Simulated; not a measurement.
# CaCrP2O6, PBEsol +U: a self-consistent calculation at fixed positions

Program: an electronic-structure code (development build), plane waves with its own PAW datasets. The cell is a known structure type with other elements put in, at an estimated volume. It was generated, and needn't be a real material.

## Input

Lengths are in Å, energies in eV and positions fractional. Keys for the starting density, mixing and convergence are left out.

```yaml
crystal:
  lattice:
    - [2.508983, 4.34567798, 0.0]
    - [-2.508983, 4.34567798, 0.0]
    - [0.0, -2.89711898, 5.62788818]
  atoms:
    - { symbol: Ca, position: [0.0, 0.0, 0.0] }
    - { symbol: Cr, position: [0.5, 0.5, 0.5], spin: 3.0 }
    - { symbol: P, position: [0.24327, 0.24327, 0.72981] }
    - { symbol: P, position: [0.75673, 0.75673, 0.27019] }
    - { symbol: O, position: [0.4889, 0.9623, 0.7329] }
    - { symbol: O, position: [0.2817, 0.4889, 0.7329] }
    - { symbol: O, position: [0.9623, 0.2817, 0.7329] }
    - { symbol: O, position: [0.5111, 0.0377, 0.2671] }
    - { symbol: O, position: [0.7183, 0.5111, 0.2671] }
    - { symbol: O, position: [0.0377, 0.7183, 0.2671] }
kpoints:
  mp_grid: { grid: [4, 4, 3], shift: [0.0, 0.0, 0.0] }
magnetization:
  spin_polarized: true
scf:
  occupations: { method: fermi_dirac }
  lower_state_search: "off"
hamiltonian:
  pseudopotentials: { kind: paw }
  xc: pbesol
  hubbard:
    projectors: all-electron-ortho-atomic
    sites: [{ species: Cr, l: d, u_eff: 4.77 }]
basis:
  ecutwfc: 420
```

## Result

- Free energy: -9980.7766 eV per cell, -998.0777 eV per atom (its zero depends on the PAW datasets)
- Energy extrapolated to zero smearing: -9980.7442 eV per cell
- Valence electrons: 70
- k-points at the start of the run: 26
- Spin: collinear
- Total spin moment of the cell: about 5.2 μB

Electrons near each atom are the smooth valence density's integral over a sphere (radii in Å: Ca 1.40, Cr 1.40, P 1.39, O 0.95). The spheres may overlap, only waves up to 11 Å⁻¹ are summed, and the values aren't ionic charges. The spin moments are the program's own, from other spheres that don't overlap.

| Atom | Electrons | Spin moment, μB |
|---|---|---|
| Ca 1 | 8.38 | 0.03 |
| Cr 2 | 13.36 | 3.74 |
| P 3 | 12.08 | 0.01 |
| P 4 | 12.08 | 0.01 |
| O 5 | 6.13 | 0.01 |
| O 6 | 6.12 | 0.01 |
| O 7 | 6.12 | 0.01 |
| O 8 | 6.13 | 0.01 |
| O 9 | 6.12 | 0.01 |
| O 10 | 6.12 | 0.01 |

Eigenvalues of the Hubbard occupation matrices (spin up; spin down):

- Cr 2 3d: 0.92 0.92 0.99 0.99 0.99; 0.02 0.02 0.02 0.06 0.06

Long-wave Fourier components of the smooth valence density, as its integral over the cell times exp(-iG·r), in electrons:

| h k l | d, Å | Re | Im |
|---|---|---|---|
| 0 0 1 | 5.628 | -8.75 | 0.00 |
| 0 1 0 | 4.208 | -6.40 | 0.00 |
| 1 1 -1 | 4.208 | -6.40 | 0.00 |
| 1 0 0 | 4.208 | -6.40 | 0.00 |
| 0 1 -1 | 3.864 | 4.63 | 0.00 |
| 1 1 0 | 3.864 | 4.62 | 0.00 |
| 1 0 -1 | 3.864 | 4.63 | 0.00 |
| 1 1 -2 | 3.028 | 26.1 | 0.00 |
| 0 1 1 | 3.028 | 26.1 | 0.00 |
| 1 0 1 | 3.028 | 26.1 | 0.00 |
| 0 0 2 | 2.814 | -13.7 | 0.00 |
| 0 1 -2 | 2.666 | -0.05 | 0.00 |
| 1 0 -2 | 2.666 | -0.05 | 0.00 |
| 1 1 1 | 2.666 | -0.05 | 0.00 |

This state isn't known to be the ground state.
